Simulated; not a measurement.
# CrHF, PBE: a self-consistent calculation at fixed positions

Program: an electronic-structure code (development build), plane waves with its own PAW datasets. The system is an isolated atom, molecule or cluster in a periodic box.

## Input

Lengths are in Å, energies in eV and positions fractional. Keys for the starting density, mixing and convergence are left out.

```yaml
crystal:
  lattice:
    - [14.383199, 0.0, 0.0]
    - [0.0, 12.382767, 0.0]
    - [0.0, 0.0, 12.383597]
  atoms:
    - { symbol: Cr, position: [0.504861213, 0.535345102, 0.464623763] }
    - { symbol: H, position: [0.400030169, 0.464654898, 0.476786349] }
    - { symbol: F, position: [0.599969831, 0.46631996, 0.535376237] }
kpoints:
  mp_grid: { grid: [1, 1, 1], shift: [0.0, 0.0, 0.0] }
magnetization:
  spin_polarized: false
scf:
  occupations: { method: gaussian, width: 0.1465 }
  lower_state_search: "off"
hamiltonian:
  pseudopotentials: { kind: paw }
  xc: pbe
basis:
  ecutwfc: 420
```

## Result

- Free energy: -4196.2258 eV per cell, -1398.7419 eV per atom (its zero depends on the PAW datasets)
- Energy extrapolated to zero smearing: -4196.0827 eV per cell
- Valence electrons: 22
- k-points at the start of the run: 1
- Spin: not polarised

Electrons near each atom are the smooth valence density's integral over a sphere (radii in Å: Cr 1.40, H 0.66, F 0.96). The spheres may overlap, only waves up to 11 Å⁻¹ are summed, and the values aren't ionic charges.

| Atom | Electrons |
|---|---|
| Cr 1 | 13.12 |
| H 2 | 0.61 |
| F 3 | 6.63 |

Long-wave Fourier components of the smooth valence density, as its integral over the cell times exp(-iG·r), in electrons:

| h k l | d, Å | Re | Im |
|---|---|---|---|
| 1 0 0 | 14.383 | -20.0 | 3.96 |
| 0 0 1 | 12.384 | -20.9 | -1.45 |
| 0 1 0 | 12.383 | -21.0 | 1.09 |
| 1 0 1 | 9.384 | 18.1 | -2.11 |
| 1 0 -1 | 9.384 | 20.0 | -5.47 |
| 1 1 0 | 9.384 | 19.7 | -5.19 |
| 1 -1 0 | 9.384 | 18.4 | -2.41 |
| 0 1 1 | 8.756 | 20.8 | 0.34 |
| 0 1 -1 | 8.756 | 19.1 | -2.39 |
| 1 1 1 | 7.479 | -18.7 | 3.60 |
| 1 1 -1 | 7.479 | -18.8 | 6.30 |
| 1 -1 1 | 7.479 | -15.9 | 0.49 |
| 1 -1 -1 | 7.479 | -19.2 | 4.15 |
| 2 0 0 | 7.192 | 15.0 | -6.32 |

This state isn't known to be the ground state.
